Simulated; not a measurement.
# SrSi6, PBE: a self-consistent calculation at fixed positions

Program: an electronic-structure code (development build), plane waves with its own PAW datasets. The cell is a known structure type with other elements put in, then strained and with its atoms displaced. It was generated, and needn't be a real material.

## Input

Lengths are in Å, energies in eV and positions fractional. Keys for the starting density, mixing and convergence are left out.

```yaml
crystal:
  lattice:
    - [5.032337, -0.00536, 0.027887]
    - [-0.00536, 5.099759, -0.034355]
    - [0.027887, -0.034355, 5.07237]
  atoms:
    - { symbol: Sr, position: [0.992024, 0.004076, 0.000612] }
    - { symbol: Si, position: [0.49499, 0.504567, 0.206074] }
    - { symbol: Si, position: [0.501974, 0.505552, 0.796845] }
    - { symbol: Si, position: [0.211178, 0.49985, 0.49673] }
    - { symbol: Si, position: [0.799341, 0.504649, 0.503141] }
    - { symbol: Si, position: [0.500782, 0.207485, 0.497726] }
    - { symbol: Si, position: [0.494641, 0.79217, 0.506157] }
kpoints:
  mp_grid: { grid: [4, 4, 4], shift: [0.5, 0.5, 0.0] }
magnetization:
  spin_polarized: false
scf:
  occupations: { method: fermi_dirac }
  lower_state_search: "off"
hamiltonian:
  pseudopotentials: { kind: paw }
  xc: pbe
basis:
  ecutwfc: 420
```

## Result

- Free energy: -7348.0651 eV per cell, -1049.7236 eV per atom (its zero depends on the PAW datasets)
- Energy extrapolated to zero smearing: -7347.9933 eV per cell
- Valence electrons: 34
- k-points at the start of the run: 32
- Spin: not polarised

Electrons near each atom are the smooth valence density's integral over a sphere (radii in Å: Sr 1.40, Si 1.40). The spheres may overlap, only waves up to 11 Å⁻¹ are summed, and the values aren't ionic charges.

| Atom | Electrons |
|---|---|
| Sr 1 | 7.95 |
| Si 2 | 4.71 |
| Si 3 | 4.70 |
| Si 4 | 4.83 |
| Si 5 | 4.64 |
| Si 6 | 4.63 |
| Si 7 | 4.73 |

Long-wave Fourier components of the smooth valence density, as its integral over the cell times exp(-iG·r), in electrons:

| h k l | d, Å | Re | Im |
|---|---|---|---|
| 0 1 0 | 5.099 | -1.98 | 0.07 |
| 0 0 1 | 5.072 | -1.94 | 0.02 |
| 1 0 0 | 5.032 | -1.89 | 0.17 |
| 0 1 -1 | 3.620 | 7.26 | -0.17 |
| 1 0 1 | 3.592 | 6.91 | 0.31 |
| 1 -1 0 | 3.585 | 7.06 | 0.58 |
| 1 1 0 | 3.578 | 7.09 | 0.10 |
| 0 1 1 | 3.572 | 6.96 | -0.16 |
| 1 0 -1 | 3.553 | 7.11 | 0.41 |
| 1 -1 1 | 2.952 | 6.09 | 0.31 |
| 1 1 -1 | 2.926 | 5.76 | 0.10 |
| 1 1 1 | 2.921 | 6.07 | 0.04 |
| 1 -1 -1 | 2.904 | 5.80 | 0.36 |
| 0 2 0 | 2.550 | 5.39 | -0.33 |

This state isn't known to be the ground state.
